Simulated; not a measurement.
# K2Nb2Se8Ag4, a composed functional: a self-consistent calculation at fixed positions

Program: an electronic-structure code (development build), plane waves with its own PAW datasets. The cell is strained, with displaced atoms. It was generated, and needn't be a real material.

## Input

Lengths are in Å, energies in eV and positions fractional. Keys for the starting density, mixing and convergence are left out.

```yaml
crystal:
  lattice:
    - [-7.704292, 0.005903, -0.000898]
    - [0.000661, 0.010016, 5.692818]
    - [-0.006923, 9.497302, 2.863142]
  atoms:
    - { symbol: K, position: [0.751974, 0.467617, 0.363316] }
    - { symbol: K, position: [0.250583, 0.821444, 0.640021] }
    - { symbol: Nb, position: [0.752845, 0.00188, 0.774614] }
    - { symbol: Nb, position: [0.25029, 0.772251, 0.223661] }
    - { symbol: Se, position: [0.752195, 0.655646, 0.994618] }
    - { symbol: Se, position: [0.254539, 0.636198, 0.006156] }
    - { symbol: Ag, position: [0.743484, 0.478791, 0.782362] }
    - { symbol: Ag, position: [0.253128, 0.252619, 0.215822] }
    - { symbol: Se, position: [0.003974, 0.252685, 0.777908] }
    - { symbol: Se, position: [0.992425, 0.021921, 0.215035] }
    - { symbol: Se, position: [0.499689, 0.242749, 0.780584] }
    - { symbol: Se, position: [0.508889, 0.029568, 0.218153] }
    - { symbol: Ag, position: [0.005204, 0.916821, 0.005646] }
    - { symbol: Ag, position: [0.494044, 0.915445, 0.995534] }
    - { symbol: Se, position: [0.748499, 0.848263, 0.573507] }
    - { symbol: Se, position: [0.243544, 0.442126, 0.417069] }
kpoints:
  mp_grid: { grid: [3, 4, 2], shift: [0.0, 0.5, 0.0] }
magnetization:
  spin_polarized: false
scf:
  occupations: { method: gaussian, width: 0.2267 }
  lower_state_search: "off"
hamiltonian:
  pseudopotentials: { kind: paw }
  xc: { exchange: r2scan, correlation: pbe }
basis:
  ecutwfc: 500
```

## Result

- Free energy: -86456.5608 eV per cell, -5403.5351 eV per atom (its zero depends on the PAW datasets)
- Energy extrapolated to zero smearing: -86456.5608 eV per cell
- Valence electrons: 248
- k-points at the start of the run: 12
- Spin: not polarised

Electrons near each atom are the smooth valence density's integral over a sphere (radii in Å: K 1.40, Nb 1.40, Se 1.40, Ag 1.40). The spheres may overlap, only waves up to 11 Å⁻¹ are summed, and the values aren't ionic charges.

| Atom | Electrons |
|---|---|
| K 1 | 7.80 |
| K 2 | 7.80 |
| Nb 3 | 11.58 |
| Nb 4 | 11.67 |
| Se 5 | 15.29 |
| Se 6 | 15.32 |
| Ag 7 | 18.50 |
| Ag 8 | 18.48 |
| Se 9 | 15.31 |
| Se 10 | 15.38 |
| Se 11 | 15.43 |
| Se 12 | 15.31 |
| Ag 13 | 18.48 |
| Ag 14 | 18.47 |
| Se 15 | 15.19 |
| Se 16 | 15.29 |

Long-wave Fourier components of the smooth valence density, as its integral over the cell times exp(-iG·r), in electrons:

| h k l | d, Å | Re | Im |
|---|---|---|---|
| 0 0 1 | 9.492 | 52.5 | -0.69 |
| 1 0 0 | 7.704 | -0.56 | -0.08 |
| 1 0 1 | 5.986 | -56.5 | -3.34 |
| 1 0 -1 | 5.977 | 54.9 | -0.26 |
| 0 1 1 | 5.458 | 28.4 | 5.42 |
| 0 1 0 | 5.448 | 25.9 | 9.07 |
| 0 0 2 | 4.746 | -25.8 | -1.27 |
| 1 1 1 | 4.454 | 16.6 | -5.24 |
| 1 -1 -1 | 4.453 | -11.9 | -4.72 |
| 1 -1 0 | 4.449 | 12.7 | 5.05 |
| 1 1 0 | 4.447 | -13.5 | 5.87 |
| 0 1 2 | 4.240 | 14.3 | 35.2 |
| 0 1 -1 | 4.225 | 15.3 | 35.1 |
| 1 0 2 | 4.044 | -9.11 | -2.70 |

This state isn't known to be the ground state.
